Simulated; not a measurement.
# NbRu, PBE: a self-consistent calculation at fixed positions

Program: an electronic-structure code (development build), plane waves with its own PAW datasets. The cell matches entry 1538200 of the Crystallography Open Database, at 1.008 times its volume per atom.

## Input

Lengths are in Å, energies in eV and positions fractional. Keys for the starting density, mixing and convergence are left out.

```yaml
crystal:
  lattice:
    - [3.008117, 0.0, 0.0]
    - [0.0, 3.008117, 0.0]
    - [0.0, 0.0, 3.389145]
  atoms:
    - { symbol: Nb, position: [0.0, 0.0, 0.0] }
    - { symbol: Ru, position: [0.5, 0.5, 0.5] }
kpoints:
  mp_grid: { grid: [6, 6, 5], shift: [0.5, 0.5, 0.5] }
magnetization:
  spin_polarized: false
scf:
  occupations: { method: fermi_dirac }
  lower_state_search: "off"
hamiltonian:
  pseudopotentials: { kind: paw }
  xc: pbe
basis:
  ecutwfc: 420
```

## Result

- Free energy: -10431.3538 eV per cell, -5215.6769 eV per atom (its zero depends on the PAW datasets)
- Energy extrapolated to zero smearing: -10431.3114 eV per cell
- Valence electrons: 29
- k-points at the start of the run: 18
- Spin: not polarised

Electrons near each atom are the smooth valence density's integral over a sphere (radii in Å: Nb 1.40, Ru 1.40). The spheres may overlap, only waves up to 11 Å⁻¹ are summed, and the values aren't ionic charges.

| Atom | Electrons |
|---|---|
| Nb 1 | 11.57 |
| Ru 2 | 15.43 |

Long-wave Fourier components of the smooth valence density, as its integral over the cell times exp(-iG·r), in electrons:

| h k l | d, Å | Re | Im |
|---|---|---|---|
| 0 0 1 | 3.389 | -3.03 | 0.00 |
| 0 1 0 | 3.008 | -2.90 | 0.00 |
| 1 0 0 | 3.008 | -2.90 | 0.00 |
| 0 1 1 | 2.250 | 11.4 | 0.00 |
| 0 1 -1 | 2.250 | 11.4 | 0.00 |
| 1 0 1 | 2.250 | 11.4 | 0.00 |
| 1 0 -1 | 2.250 | 11.4 | 0.00 |
| 1 1 0 | 2.127 | 10.5 | 0.00 |
| 1 -1 0 | 2.127 | 10.5 | 0.00 |
| 1 1 1 | 1.802 | -1.75 | 0.00 |
| 1 1 -1 | 1.802 | -1.75 | 0.00 |
| 1 -1 1 | 1.802 | -1.75 | 0.00 |
| 1 -1 -1 | 1.802 | -1.75 | 0.00 |
| 0 0 2 | 1.695 | 6.67 | 0.00 |

This state isn't known to be the ground state.
